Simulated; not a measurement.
# Si2Cu2Pr2, PBE +U: a self-consistent calculation at fixed positions

Program: an electronic-structure code (development build), plane waves with its own PAW datasets. The cell is strained, with displaced atoms. It was generated, and needn't be a real material.

## Input

Lengths are in Å, energies in eV and positions fractional. Keys for the starting density, mixing and convergence are left out.

```yaml
crystal:
  lattice:
    - [4.276492, -0.073036, 0.010576]
    - [-2.201497, 3.608888, 0.026002]
    - [0.019809, 0.067675, 7.772399]
  atoms:
    - { symbol: Si, position: [0.329866, 0.643497, 0.727727], spin: 0.0 }
    - { symbol: Si, position: [0.696684, 0.283748, 0.180035], spin: 0.0 }
    - { symbol: Cu, position: [0.293826, 0.652202, 0.248888], spin: 1.0 }
    - { symbol: Cu, position: [0.667235, 0.339491, 0.750093], spin: 1.0 }
    - { symbol: Pr, position: [0.962523, 0.035769, 0.992347], spin: 2.0 }
    - { symbol: Pr, position: [0.056383, 0.979096, 0.519293], spin: 2.0 }
kpoints:
  mp_grid: { grid: [5, 5, 3], shift: [0.5, 0.5, 0.5] }
magnetization:
  spin_polarized: true
scf:
  occupations: { method: fermi_dirac }
hamiltonian:
  pseudopotentials: { kind: paw }
  xc: pbe
  hubbard:
    projectors: all-electron-ortho-atomic
    sites: [{ species: Pr, l: f, u_eff: 3.52 }]
basis:
  ecutwfc: 420
```

## Result

- Free energy: -28391.4831 eV per cell, -4731.9139 eV per atom (its zero depends on the PAW datasets)
- Energy extrapolated to zero smearing: -28391.4454 eV per cell
- Valence electrons: 72
- k-points at the start of the run: 38
- Spin: collinear
- Total spin moment of the cell: about 4.1 μB

Electrons near each atom are the smooth valence density's integral over a sphere (radii in Å: Si 1.40, Cu 1.40, Pr 1.40). The spheres may overlap, only waves up to 11 Å⁻¹ are summed, and the values aren't ionic charges. The spin moments are the program's own, from other spheres that don't overlap.

| Atom | Electrons | Spin moment, μB |
|---|---|---|
| Si 1 | 3.56 | -0.02 |
| Si 2 | 3.65 | -0.01 |
| Cu 3 | 18.71 | -0.01 |
| Cu 4 | 18.78 | -0.01 |
| Pr 5 | 10.63 | 1.89 |
| Pr 6 | 10.43 | 1.98 |

Long-wave Fourier components of the smooth valence density, as the integral over the cell of the density times exp(-iG·r), in electrons:

| h k l | d, Å | Re | Im |
|---|---|---|---|
| 0 0 1 | 7.771 | 1.21 | 2.18 |
| 0 0 2 | 3.886 | -20.3 | -3.45 |
| 1 -1 0 | 3.725 | -6.77 | -1.05 |
| 1 0 0 | 3.612 | 0.02 | -2.18 |
| 0 1 0 | 3.570 | -5.07 | -1.44 |
| 1 -1 -1 | 3.365 | -24.0 | 1.39 |
| 1 -1 1 | 3.353 | 23.1 | 9.39 |
| 1 0 1 | 3.293 | -24.9 | 1.69 |
| 0 1 1 | 3.266 | 22.7 | -1.84 |
| 1 0 -1 | 3.259 | 25.1 | 6.97 |
| 0 1 -1 | 3.223 | -22.7 | -3.95 |
| 1 -1 -2 | 2.695 | 24.7 | 0.76 |
| 1 -1 2 | 2.683 | 23.3 | 1.23 |
| 1 0 2 | 2.664 | 19.3 | 0.74 |

This state isn't known to be the ground state. An open f shell has many self-consistent states, and a run often ends in a higher one.
